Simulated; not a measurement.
# Y2Sb2O8, r2SCAN: a self-consistent calculation at fixed positions

Program: an electronic-structure code (development build), plane waves with its own PAW datasets. The cell is a slab in vacuum. It was generated, and needn't be a real material.

## Input

Lengths are in Å, energies in eV and positions fractional. Keys for the starting density, mixing and convergence are left out.

```yaml
crystal:
  lattice:
    - [5.976887, 0.0, 0.0]
    - [-1.969027, -5.567801, 0.0]
    - [0.0, 0.0, 20.64858107]
  atoms:
    - { symbol: "Y", position: [0.395383, 0.600058, 0.58834944] }
    - { symbol: "Y", position: [0.557721, 0.447816, 0.41165056] }
    - { symbol: Sb, position: [0.143464, 0.823353, 0.46724799] }
    - { symbol: Sb, position: [0.763108, 0.197932, 0.52398937] }
    - { symbol: O, position: [0.243264, 0.104237, 0.4263832] }
    - { symbol: O, position: [0.778501, 0.207649, 0.43709243] }
    - { symbol: O, position: [0.909912, 0.734519, 0.42717392] }
    - { symbol: O, position: [0.573634, 0.401752, 0.518519] }
    - { symbol: O, position: [0.669051, 0.922868, 0.57603068] }
    - { symbol: O, position: [0.316728, 0.637604, 0.47475518] }
    - { symbol: O, position: [0.023593, 0.272404, 0.56674373] }
    - { symbol: O, position: [0.146204, 0.79619, 0.55628644] }
kpoints:
  mp_grid: { grid: [3, 3, 1], shift: [0.5, 0.5, 0.0] }
magnetization:
  spin_polarized: false
scf:
  occupations: { method: fermi_dirac }
  lower_state_search: "off"
hamiltonian:
  pseudopotentials: { kind: paw }
  xc: r2scan
efield:
  axis: 3
  dipole_correction: true
  amplitude: -0.128
basis:
  ecutwfc: 500
```

## Result

- Free energy: -25263.4000 eV per cell, -2105.2833 eV per atom (its zero depends on the PAW datasets)
- Energy extrapolated to zero smearing: -25263.4000 eV per cell
- Valence electrons: 100
- k-points at the start of the run: 5
- Spin: not polarised

Electrons near each atom are the smooth valence density's integral over a sphere (radii in Å: Y 1.40, Sb 1.40, O 0.95). The spheres may overlap, only waves up to 11 Å⁻¹ are summed, and the values aren't ionic charges.

| Atom | Electrons |
|---|---|
| Y 1 | 8.91 |
| Y 2 | 8.84 |
| Sb 3 | 15.85 |
| Sb 4 | 14.66 |
| O 5 | 5.83 |
| O 6 | 5.79 |
| O 7 | 6.15 |
| O 8 | 5.78 |
| O 9 | 5.79 |
| O 10 | 5.88 |
| O 11 | 5.86 |
| O 12 | 5.77 |

Long-wave Fourier components of the smooth valence density, as its integral over the cell times exp(-iG·r), in electrons:

| h k l | d, Å | Re | Im |
|---|---|---|---|
| 0 0 1 | 20.649 | -92.0 | -1.37 |
| 0 0 2 | 10.324 | 70.3 | 2.42 |
| 0 0 3 | 6.883 | -41.4 | -2.91 |
| 1 0 0 | 5.635 | -0.23 | 0.33 |
| 0 1 0 | 5.568 | -1.65 | 1.73 |
| 1 0 1 | 5.436 | -0.85 | -1.74 |
| 1 0 -1 | 5.436 | -0.45 | 0.99 |
| 0 1 1 | 5.376 | -0.03 | -1.01 |
| 0 1 -1 | 5.376 | 1.78 | -1.67 |
| 0 0 4 | 5.162 | 12.9 | 2.77 |
| 1 0 2 | 4.946 | 3.96 | 3.00 |
| 1 0 -2 | 4.946 | 1.53 | -2.05 |
| 0 1 2 | 4.901 | 1.57 | -0.12 |
| 0 1 -2 | 4.901 | 0.45 | 0.73 |

This state isn't known to be the ground state.
